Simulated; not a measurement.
# Ba2ZnMoO6, revPBE0: a self-consistent calculation at fixed positions

Program: an electronic-structure code (development build), plane waves with its own PAW datasets. The cell is a known structure type with other elements put in, at an estimated volume. It was generated, and needn't be a real material.

## Input

Lengths are in Å, energies in eV and positions fractional. Keys for the starting density, mixing and convergence are left out.

```yaml
crystal:
  lattice:
    - [0.0, 4.071624, 4.071624]
    - [4.071624, 0.0, 4.071624]
    - [4.071624, 4.071624, 0.0]
  atoms:
    - { symbol: Ba, position: [0.25, 0.25, 0.25] }
    - { symbol: Ba, position: [0.75, 0.75, 0.75] }
    - { symbol: Zn, position: [0.0, 0.0, 0.0] }
    - { symbol: Mo, position: [0.5, 0.5, 0.5] }
    - { symbol: O, position: [0.73797, 0.26203, 0.26203] }
    - { symbol: O, position: [0.26203, 0.73797, 0.26203] }
    - { symbol: O, position: [0.26203, 0.73797, 0.73797] }
    - { symbol: O, position: [0.73797, 0.26203, 0.73797] }
    - { symbol: O, position: [0.26203, 0.26203, 0.73797] }
    - { symbol: O, position: [0.73797, 0.73797, 0.26203] }
kpoints:
  mp_grid: { grid: [2, 2, 2], shift: [0, 0, 0] }
magnetization:
  spin_polarized: false
scf:
  occupations: { method: fermi_dirac }
hamiltonian:
  pseudopotentials: { kind: paw }
  xc: revpbe0
basis:
  ecutwfc: 420
```

## Result

The hybrid ran on the mesh above. Its free energy and density were then corrected to a 4×4×4 mesh, by adding the change that a revPBE run showed between the two meshes.

- Free energy: -23617.8855 eV per cell, -2361.7885 eV per atom (its zero depends on the PAW datasets)
- Valence electrons: 82
- k-points at the start of the run: 3
- Spin: not polarised

Electrons near each atom are the smooth valence density's integral over a sphere (radii in Å: Ba 1.40, Zn 1.40, Mo 1.40, O 0.95). The spheres may overlap, only waves up to 11 Å⁻¹ are summed, and the values aren't ionic charges.

| Atom | Electrons |
|---|---|
| Ba 1 | 7.40 |
| Ba 2 | 7.40 |
| Zn 3 | 11.39 |
| Mo 4 | 13.49 |
| O 5 | 5.75 |
| O 6 | 5.75 |
| O 7 | 5.75 |
| O 8 | 5.75 |
| O 9 | 5.75 |
| O 10 | 5.75 |

Long-wave Fourier components of the smooth valence density, as its integral over the cell times exp(-iG·r), in electrons:

| h k l | d, Å | Re | Im |
|---|---|---|---|
| 0 0 1 | 4.702 | -2.78 | 0.00 |
| 0 1 0 | 4.702 | -2.78 | 0.00 |
| 1 0 0 | 4.702 | -2.78 | 0.00 |
| 1 1 1 | 4.702 | -2.78 | 0.00 |
| 0 1 1 | 4.072 | 19.0 | 0.00 |
| 1 0 1 | 4.072 | 19.0 | 0.00 |
| 1 1 0 | 4.072 | 19.0 | 0.00 |
| 0 1 -1 | 2.879 | 13.0 | 0.00 |
| 1 0 -1 | 2.879 | 13.0 | 0.00 |
| 1 1 2 | 2.879 | 13.0 | 0.00 |
| 1 2 1 | 2.879 | 13.0 | 0.00 |
| 1 -1 0 | 2.879 | 13.0 | 0.00 |
| 2 1 1 | 2.879 | 13.0 | 0.00 |
| 0 1 2 | 2.455 | 2.26 | 0.00 |

This state isn't known to be the ground state.
